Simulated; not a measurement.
# Eu4F8, a composed functional: a self-consistent calculation at fixed positions

Program: an electronic-structure code (development build), plane waves with its own PAW datasets. The cell is strained, with displaced atoms. It was generated, and needn't be a real material.

## Input

Lengths are in Å, energies in eV and positions fractional. Keys for the starting density, mixing and convergence are left out.

```yaml
crystal:
  lattice:
    - [-3.055302, -0.151139, 2.989705]
    - [2.809556, -5.765019, 3.046237]
    - [3.017297, 5.670482, 2.649422]
  atoms:
    - { symbol: Eu, position: [0.007744, 0.986232, 0.041277] }
    - { symbol: Eu, position: [0.954516, 0.524812, 0.519581] }
    - { symbol: Eu, position: [0.498591, 0.983197, 0.495565] }
    - { symbol: Eu, position: [0.514967, 0.474173, 0.972815] }
    - { symbol: F, position: [0.972964, 0.125383, 0.386636] }
    - { symbol: F, position: [0.977235, 0.626611, 0.850563] }
    - { symbol: F, position: [0.525172, 0.104592, 0.859553] }
    - { symbol: F, position: [0.51138, 0.595224, 0.358396] }
    - { symbol: F, position: [0.021427, 0.356675, 0.116106] }
    - { symbol: F, position: [0.945899, 0.88732, 0.620826] }
    - { symbol: F, position: [0.488968, 0.348448, 0.625961] }
    - { symbol: F, position: [0.492012, 0.907787, 0.121587] }
kpoints:
  mp_grid: { grid: [4, 3, 3], shift: [0.5, 0.0, 0.0] }
magnetization:
  spin_polarized: false
scf:
  occupations: { method: fermi_dirac, width: 0.0242 }
  lower_state_search: "off"
hamiltonian:
  pseudopotentials: { kind: paw }
  xc: { exchange: { rpbe: 0.22, rpw86: 0.78 }, correlation: pbe }
basis:
  ecutwfc: 420
```

## Result

- Free energy: -41777.9281 eV per cell, -3481.4940 eV per atom (its zero depends on the PAW datasets)
- Energy extrapolated to zero smearing: -41777.8598 eV per cell
- Valence electrons: 124
- k-points at the start of the run: 18
- Spin: not polarised

Electrons near each atom are the smooth valence density's integral over a sphere (radii in Å: Eu 1.40, F 0.96). The spheres may overlap, only waves up to 11 Å⁻¹ are summed, and the values aren't ionic charges.

| Atom | Electrons |
|---|---|
| Eu 1 | 14.84 |
| Eu 2 | 14.86 |
| Eu 3 | 14.81 |
| Eu 4 | 14.77 |
| F 5 | 6.72 |
| F 6 | 6.74 |
| F 7 | 6.71 |
| F 8 | 6.72 |
| F 9 | 6.69 |
| F 10 | 6.73 |
| F 11 | 6.73 |
| F 12 | 6.74 |

Long-wave Fourier components of the smooth valence density, as its integral over the cell times exp(-iG·r), in electrons:

| h k l | d, Å | Re | Im |
|---|---|---|---|
| 0 1 0 | 6.707 | 2.72 | -0.21 |
| 0 0 1 | 6.553 | -1.41 | 1.35 |
| 0 1 -1 | 5.705 | 0.62 | 2.95 |
| 1 0 0 | 4.265 | -0.87 | 7.82 |
| 0 1 1 | 4.072 | -0.23 | -9.09 |
| 1 0 -1 | 3.679 | 2.57 | -1.97 |
| 1 1 0 | 3.638 | -2.18 | 1.90 |
| 1 -1 0 | 3.561 | 1.65 | -6.41 |
| 1 1 -1 | 3.542 | 44.1 | 6.09 |
| 0 2 -1 | 3.479 | -0.48 | 9.24 |
| 1 0 1 | 3.479 | -3.34 | -6.73 |
| 0 1 -2 | 3.414 | 2.21 | 7.85 |
| 0 2 0 | 3.354 | 44.7 | 3.78 |
| 1 -1 1 | 3.302 | 38.7 | -2.80 |

A later search on this cell and these settings reached a state 1.8 meV per atom lower, so the state above isn't the ground state.
